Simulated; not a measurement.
# NH3, a composed functional: a self-consistent calculation at fixed positions

Program: an electronic-structure code (development build), plane waves with its own PAW datasets. The system is an isolated atom, molecule or cluster in a periodic box.

## Input

Lengths are in Å, energies in eV and positions fractional. Keys for the starting density, mixing and convergence are left out.

```yaml
crystal:
  lattice:
    - [8.918374, 0.0, 0.0]
    - [0.0, 8.574256, 0.0]
    - [0.0, 0.0, 8.794849]
  atoms:
    - { symbol: "N", position: [0.529474639, 0.542823612, 0.523865368] }
    - { symbol: H, position: [0.417362647, 0.565887014, 0.498249872] }
    - { symbol: H, position: [0.527767472, 0.434112986, 0.576775441] }
    - { symbol: H, position: [0.582637353, 0.515623266, 0.423224559] }
kpoints:
  mp_grid: { grid: [1, 1, 1], shift: [0, 0, 0] }
magnetization:
  spin_polarized: false
scf:
  occupations: { method: fixed }
hamiltonian:
  pseudopotentials: { kind: paw }
  xc:
    exchange: pbe
    correlation: pbe
    exx: { coeff: 0.224, omega: 0.103 }
basis:
  ecutwfc: 420
```

## Result

- Free energy: -432.6153 eV per cell, -108.1538 eV per atom (its zero depends on the PAW datasets)
- Valence electrons: 8
- k-points at the start of the run: 1
- Spin: not polarised

Electrons near each atom are the smooth valence density's integral over a sphere (radii in Å: N 1.02, H 0.66). The spheres may overlap, only waves up to 11 Å⁻¹ are summed, and the values aren't ionic charges.

| Atom | Electrons |
|---|---|
| N 1 | 5.38 |
| H 2 | 0.92 |
| H 3 | 0.93 |
| H 4 | 0.94 |

Long-wave Fourier components of the smooth valence density, as its integral over the cell times exp(-iG·r), in electrons:

| h k l | d, Å | Re | Im |
|---|---|---|---|
| 1 0 0 | 8.918 | -7.30 | 1.13 |
| 0 0 1 | 8.795 | -7.34 | 0.81 |
| 0 1 0 | 8.574 | -7.21 | 1.51 |
| 1 0 1 | 6.262 | 6.63 | -1.78 |
| 1 0 -1 | 6.262 | 6.78 | -0.22 |
| 1 1 0 | 6.181 | 6.44 | -2.39 |
| 1 -1 0 | 6.181 | 6.73 | 0.32 |
| 0 1 1 | 6.139 | 6.54 | -2.12 |
| 0 1 -1 | 6.139 | 6.72 | -0.72 |
| 1 1 1 | 5.057 | -5.80 | 2.87 |
| 1 1 -1 | 5.057 | -6.07 | 1.54 |
| 1 -1 1 | 5.057 | -6.21 | 0.33 |
| 1 -1 -1 | 5.057 | -6.17 | -1.06 |
| 2 0 0 | 4.459 | 5.55 | -1.88 |

This state isn't known to be the ground state.
